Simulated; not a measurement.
# Ca8Tl24, a composed functional: a self-consistent calculation at fixed positions

Program: an electronic-structure code (development build), plane waves with its own PAW datasets. The cell is a crystal's, with a point defect. It was generated, and needn't be a real material.

## Input

Lengths are in Å, energies in eV and positions fractional. Keys for the starting density, mixing and convergence are left out.

```yaml
crystal:
  lattice:
    - [9.457048, 0.168871, -0.094956]
    - [0.168871, 9.344948, -0.046281]
    - [-0.094956, -0.046281, 9.254416]
  atoms:
    - { symbol: Ca, position: [0.992296, 0.980614, 0.006614] }
    - { symbol: Ca, position: [0.996867, 0.00977, 0.508205] }
    - { symbol: Ca, position: [0.991408, 0.501752, 0.998493] }
    - { symbol: Ca, position: [0.991229, 0.503185, 0.500598] }
    - { symbol: Ca, position: [0.500112, 0.99712, 0.994891] }
    - { symbol: Ca, position: [0.478617, 0.012905, 0.499544] }
    - { symbol: Ca, position: [0.502906, 0.490302, 0.984332] }
    - { symbol: Tl, position: [0.496629, 0.49808, 0.503599] }
    - { symbol: Tl, position: [0.994951, 0.238988, 0.25807] }
    - { symbol: Tl, position: [0.001407, 0.255218, 0.74844] }
    - { symbol: Tl, position: [0.002747, 0.751486, 0.252707] }
    - { symbol: Tl, position: [0.997463, 0.758809, 0.747232] }
    - { symbol: Tl, position: [0.496377, 0.24644, 0.262328] }
    - { symbol: Tl, position: [0.496944, 0.253632, 0.749252] }
    - { symbol: Tl, position: [0.492639, 0.743106, 0.224475] }
    - { symbol: Tl, position: [0.492594, 0.749867, 0.743192] }
    - { symbol: Tl, position: [0.254681, 0.011507, 0.248062] }
    - { symbol: Tl, position: [0.274719, 0.989145, 0.749988] }
    - { symbol: Tl, position: [0.237313, 0.510833, 0.265992] }
    - { symbol: Tl, position: [0.268162, 0.495595, 0.759011] }
    - { symbol: Tl, position: [0.753506, 0.005363, 0.233756] }
    - { symbol: Tl, position: [0.744286, 0.00592, 0.743829] }
    - { symbol: Tl, position: [0.754535, 0.496664, 0.258951] }
    - { symbol: Tl, position: [0.752749, 0.510981, 0.736566] }
    - { symbol: Tl, position: [0.237206, 0.257681, 0.003988] }
    - { symbol: Tl, position: [0.258226, 0.233547, 0.512057] }
    - { symbol: Tl, position: [0.235437, 0.764226, 0.004886] }
    - { symbol: Tl, position: [0.248793, 0.738955, 0.502201] }
    - { symbol: Tl, position: [0.743267, 0.251648, 0.981686] }
    - { symbol: Tl, position: [0.769782, 0.25473, 0.499675] }
    - { symbol: Ca, position: [0.770668, 0.73839, 0.006657] }
    - { symbol: Tl, position: [0.754892, 0.75447, 0.487551] }
kpoints:
  mp_grid: { grid: [2, 2, 2], shift: [0.0, 0.5, 0.0] }
magnetization:
  spin_polarized: false
scf:
  occupations: { method: gaussian, width: 0.1345 }
  lower_state_search: "off"
hamiltonian:
  pseudopotentials: { kind: paw }
  xc:
    exchange: { pbe: { weight: 1.0, kappa: 0.701, mu: 0.1807 } }
    correlation: lyp
basis:
  ecutwfc: 420
```

## Result

- Free energy: -287116.8758 eV per cell, -8972.4024 eV per atom (its zero depends on the PAW datasets)
- Energy extrapolated to zero smearing: -287116.7950 eV per cell
- Valence electrons: 392
- k-points at the start of the run: 4
- Spin: not polarised

Electrons near each atom are the smooth valence density's integral over a sphere (radii in Å: Ca 1.40, Tl 1.40). The spheres may overlap, only waves up to 11 Å⁻¹ are summed, and the values aren't ionic charges.

| Atom | Electrons |
|---|---|
| Ca 1 | 8.55 |
| Ca 2 | 8.51 |
| Ca 3 | 8.52 |
| Ca 4 | 8.53 |
| Ca 5 | 8.51 |
| Ca 6 | 8.55 |
| Ca 7 | 8.52 |
| Tl 8 | 11.33 |
| Tl 9 | 11.38 |
| Tl 10 | 11.38 |
| Tl 11 | 11.43 |
| Tl 12 | 11.40 |
| Tl 13 | 11.35 |
| Tl 14 | 11.41 |
| Tl 15 | 11.35 |
| Tl 16 | 11.38 |
| Tl 17 | 11.39 |
| Tl 18 | 11.41 |
| Tl 19 | 11.35 |
| Tl 20 | 11.38 |
| Tl 21 | 11.39 |
| Tl 22 | 11.38 |
| Tl 23 | 11.37 |
| Tl 24 | 11.39 |
| Tl 25 | 11.35 |
| Tl 26 | 11.40 |
| Tl 27 | 11.38 |
| Tl 28 | 11.37 |
| Tl 29 | 11.36 |
| Tl 30 | 11.38 |
| Ca 31 | 8.57 |
| Tl 32 | 11.35 |

Long-wave Fourier components of the smooth valence density, as its integral over the cell times exp(-iG·r), in electrons:

| h k l | d, Å | Re | Im |
|---|---|---|---|
| 1 0 0 | 9.451 | -0.90 | -3.72 |
| 0 1 0 | 9.340 | -2.16 | -3.14 |
| 0 0 1 | 9.253 | -7.78 | 2.37 |
| 1 1 0 | 6.765 | 5.92 | 0.47 |
| 1 0 -1 | 6.679 | 2.09 | 4.39 |
| 0 1 -1 | 6.604 | 2.97 | 3.04 |
| 1 0 1 | 6.546 | 2.55 | -7.32 |
| 0 1 1 | 6.543 | 6.61 | 0.14 |
| 1 -1 0 | 6.528 | -2.18 | -6.24 |
| 1 1 -1 | 5.517 | 0.10 | 1.96 |
| 1 1 1 | 5.407 | 0.41 | 3.75 |
| 1 -1 -1 | 5.352 | -4.41 | 0.70 |
| 1 -1 1 | 5.316 | -5.15 | 0.60 |
| 2 0 0 | 4.726 | -12.5 | 14.4 |

This state isn't known to be the ground state.
